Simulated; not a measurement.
# Cs2Cu2Br4, PBE +U: a self-consistent calculation at fixed positions

Program: an electronic-structure code (development build), plane waves with its own PAW datasets. The cell is a known structure type with other elements put in, then strained and with its atoms displaced. It was generated, and needn't be a real material.

## Input

Lengths are in Å, energies in eV and positions fractional. Keys for the starting density, mixing and convergence are left out.

```yaml
crystal:
  lattice:
    - [-0.018039, 4.587677, -0.030141]
    - [9.942044, -2.333057, 0.013836]
    - [0.000738, 0.039177, -6.037788]
  atoms:
    - { symbol: Cs, position: [0.584176, 0.174895, 0.76423] }
    - { symbol: Cs, position: [0.425742, 0.840289, 0.24855] }
    - { symbol: Cu, position: [0.19001, 0.408285, 0.249193], spin: 1, spin_axis: [0.08367, -0.86453, 0.49556] }
    - { symbol: Cu, position: [0.776198, 0.589935, 0.745494], spin: 1, spin_axis: [-0.93801, -0.08612, -0.33575] }
    - { symbol: Br, position: [0.899112, 0.861818, 0.753557] }
    - { symbol: Br, position: [0.091109, 0.123919, 0.23841] }
    - { symbol: Br, position: [0.215984, 0.433514, 0.723373] }
    - { symbol: Br, position: [0.77129, 0.560691, 0.278501] }
kpoints:
  mp_grid: { grid: [4, 2, 3], shift: [0.5, 0.0, 0.0] }
magnetization:
  noncollinear: true
  spin_orbit: false
scf:
  occupations: { method: fermi_dirac }
hamiltonian:
  pseudopotentials: { kind: paw }
  xc: pbe
  hubbard:
    sites: [{ species: Cu, l: d, u: 4.25, j: 0.87 }]
    projectors: all-electron-ortho-atomic
basis:
  ecutwfc: 420
```

## Result

- Free energy: -35731.5640 eV per cell, -4466.4455 eV per atom (its zero depends on the PAW datasets)
- Energy extrapolated to zero smearing: -35731.5640 eV per cell
- Valence electrons: 84
- k-points at the start of the run: 24
- Spin: spinor wavefunctions, with every site's spin moment under 0.01 μB

Electrons near each atom are the smooth valence density's integral over a sphere (radii in Å: Cs 1.40, Cu 1.40, Br 1.40). The spheres may overlap, only waves up to 11 Å⁻¹ are summed, and the values aren't ionic charges.

| Atom | Electrons |
|---|---|
| Cs 1 | 6.69 |
| Cs 2 | 6.68 |
| Cu 3 | 18.01 |
| Cu 4 | 18.04 |
| Br 5 | 6.05 |
| Br 6 | 6.04 |
| Br 7 | 6.04 |
| Br 8 | 6.03 |

Eigenvalues of the Hubbard occupation matrices (spin and orbital together):

- Cu 3 3d: 0.99 1.00 1.00 1.00 1.00 1.00 1.00 1.00 1.00 1.00
- Cu 4 3d: 0.99 0.99 1.00 1.00 1.00 1.00 1.00 1.00 1.00 1.00

Long-wave Fourier components of the smooth valence density, as its integral over the cell times exp(-iG·r), in electrons:

| h k l | d, Å | Re | Im |
|---|---|---|---|
| 0 1 0 | 9.933 | -26.2 | -0.36 |
| 0 0 1 | 6.037 | -1.17 | -0.01 |
| 0 1 1 | 5.160 | -9.43 | -1.79 |
| 0 1 -1 | 5.158 | 14.7 | -0.02 |
| 0 2 0 | 4.966 | 14.7 | 0.91 |
| 1 -1 0 | 4.477 | 12.4 | 0.76 |
| 1 0 0 | 4.462 | 9.20 | 1.53 |
| 0 2 1 | 3.836 | 21.1 | -1.38 |
| 0 2 -1 | 3.835 | -23.9 | 1.34 |
| 1 -2 0 | 3.785 | -24.5 | -2.53 |
| 1 1 0 | 3.757 | -26.9 | -2.79 |
| 1 -1 1 | 3.618 | 28.0 | 3.30 |
| 1 0 1 | 3.610 | -31.2 | -3.40 |
| 1 -1 -1 | 3.575 | -28.7 | -2.52 |

This state isn't known to be the ground state.
